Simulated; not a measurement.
# KMgF3, CAM-B3LYP: a self-consistent calculation at fixed positions

Program: an electronic-structure code (development build), plane waves with its own PAW datasets. The cell matches entry 9006363 of the Crystallography Open Database, at 1.044 times its volume per atom.

## Input

Lengths are in Å, energies in eV and positions fractional. Keys for the starting density, mixing and convergence are left out.

```yaml
crystal:
  lattice:
    - [4.043804, 0.0, 0.0]
    - [0.0, 4.043804, 0.0]
    - [0.0, 0.0, 4.043804]
  atoms:
    - { symbol: K, position: [0.5, 0.5, 0.5] }
    - { symbol: Mg, position: [0.0, 0.0, 0.0] }
    - { symbol: F, position: [0.5, 0.0, 0.0] }
    - { symbol: F, position: [0.0, 0.5, 0.0] }
    - { symbol: F, position: [0.0, 0.0, 0.5] }
kpoints:
  mp_grid: { grid: [3, 3, 3], shift: [0, 0, 0] }
magnetization:
  spin_polarized: false
scf:
  occupations: { method: fermi_dirac, width: 0.052 }
hamiltonian:
  pseudopotentials: { kind: paw }
  xc: cam_b3lyp
basis:
  ecutwfc: 420
```

## Result

The hybrid ran on the mesh above. Its free energy and density were then corrected to a 5×5×5 mesh, by adding the change that a BLYP run showed between the two meshes.

- Free energy: -5911.2756 eV per cell, -1182.2551 eV per atom (its zero depends on the PAW datasets)
- Valence electrons: 40
- k-points at the start of the run: 4
- Spin: not polarised

Electrons near each atom are the smooth valence density's integral over a sphere (radii in Å: K 1.40, Mg 1.40, F 0.96). The spheres may overlap, only waves up to 11 Å⁻¹ are summed, and the values aren't ionic charges.

| Atom | Electrons |
|---|---|
| K 1 | 7.83 |
| Mg 2 | 9.68 |
| F 3 | 6.77 |
| F 4 | 6.77 |
| F 5 | 6.77 |

Long-wave Fourier components of the smooth valence density, as its integral over the cell times exp(-iG·r), in electrons:

| h k l | d, Å | Re | Im |
|---|---|---|---|
| 0 0 1 | 4.044 | 7.84 | 0.00 |
| 0 1 0 | 4.044 | 7.84 | 0.00 |
| 1 0 0 | 4.044 | 7.84 | 0.00 |
| 0 1 1 | 2.859 | 6.33 | 0.00 |
| 0 1 -1 | 2.859 | 6.33 | 0.00 |
| 1 0 1 | 2.859 | 6.33 | 0.00 |
| 1 0 -1 | 2.859 | 6.33 | 0.00 |
| 1 1 0 | 2.859 | 6.33 | 0.00 |
| 1 -1 0 | 2.859 | 6.33 | 0.00 |
| 1 1 1 | 2.335 | -11.5 | 0.00 |
| 1 1 -1 | 2.335 | -11.5 | 0.00 |
| 1 -1 1 | 2.335 | -11.5 | 0.00 |
| 1 -1 -1 | 2.335 | -11.5 | 0.00 |
| 0 0 2 | 2.022 | 21.0 | 0.00 |

This state isn't known to be the ground state.
